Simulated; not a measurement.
# C4B4Nd2, r2SCAN: a self-consistent calculation at fixed positions

Program: an electronic-structure code (development build), plane waves with its own PAW datasets. The cell matches entry 1521692 of the Crystallography Open Database, at 0.961 times its volume per atom.

## Input

Lengths are in Å, energies in eV and positions fractional. Keys for the starting density, mixing and convergence are left out.

```yaml
crystal:
  lattice:
    - [5.30974359, 0.0, 0.0]
    - [0.0, 5.30974359, 0.0]
    - [0.0, 0.0, 3.71555756]
  atoms:
    - { symbol: C, position: [0.161, 0.661, 0.5] }
    - { symbol: C, position: [0.339, 0.161, 0.5] }
    - { symbol: C, position: [0.839, 0.339, 0.5] }
    - { symbol: C, position: [0.661, 0.839, 0.5] }
    - { symbol: B, position: [0.361, 0.861, 0.5] }
    - { symbol: B, position: [0.139, 0.361, 0.5] }
    - { symbol: B, position: [0.639, 0.139, 0.5] }
    - { symbol: B, position: [0.861, 0.639, 0.5] }
    - { symbol: Nd, position: [0.0, 0.0, 0.0] }
    - { symbol: Nd, position: [0.5, 0.5, 0.0] }
kpoints:
  mp_grid: { grid: [4, 4, 5], shift: [0.0, 0.0, 0.0] }
magnetization:
  spin_polarized: false
scf:
  occupations: { method: fermi_dirac }
  lower_state_search: standard
hamiltonian:
  pseudopotentials: { kind: paw }
  xc: r2scan
basis:
  ecutwfc: 500
```

## Result

- Free energy: -16323.2854 eV per cell, -1632.3285 eV per atom (its zero depends on the PAW datasets)
- Valence electrons: 56
- Spin: not polarised

Electrons near each atom are the smooth valence density's integral over a sphere (radii in Å: C 1.06, B 1.15, Nd 1.40). The spheres may overlap, only waves up to 11 Å⁻¹ are summed, and the values aren't ionic charges.

| Atom | Electrons |
|---|---|
| C 1 | 4.38 |
| C 2 | 4.38 |
| C 3 | 4.38 |
| C 4 | 4.38 |
| B 5 | 3.90 |
| B 6 | 3.90 |
| B 7 | 3.90 |
| B 8 | 3.90 |
| Nd 9 | 11.65 |
| Nd 10 | 11.65 |

Long-wave Fourier components of the smooth valence density, as its integral over the cell times exp(-iG·r), in electrons:

| h k l | d, Å | Re | Im |
|---|---|---|---|
| 1 1 0 | 3.755 | 10.4 | 0.00 |
| 1 -1 0 | 3.755 | 10.4 | 0.00 |
| 0 0 1 | 3.716 | -2.31 | 0.00 |
| 0 2 0 | 2.655 | 6.29 | 0.00 |
| 2 0 0 | 2.655 | 6.29 | 0.00 |
| 1 1 1 | 2.641 | 15.1 | 0.00 |
| 1 1 -1 | 2.641 | 15.1 | 0.00 |
| 1 -1 1 | 2.641 | 15.1 | 0.00 |
| 1 -1 -1 | 2.641 | 15.1 | 0.00 |
| 1 2 0 | 2.375 | -2.85 | 0.00 |
| 1 -2 0 | 2.375 | 2.84 | 0.00 |
| 2 1 0 | 2.375 | 2.85 | 0.00 |
| 2 -1 0 | 2.375 | -2.84 | 0.00 |
| 0 2 1 | 2.160 | 10.8 | 0.00 |

This state isn't known to be the ground state.
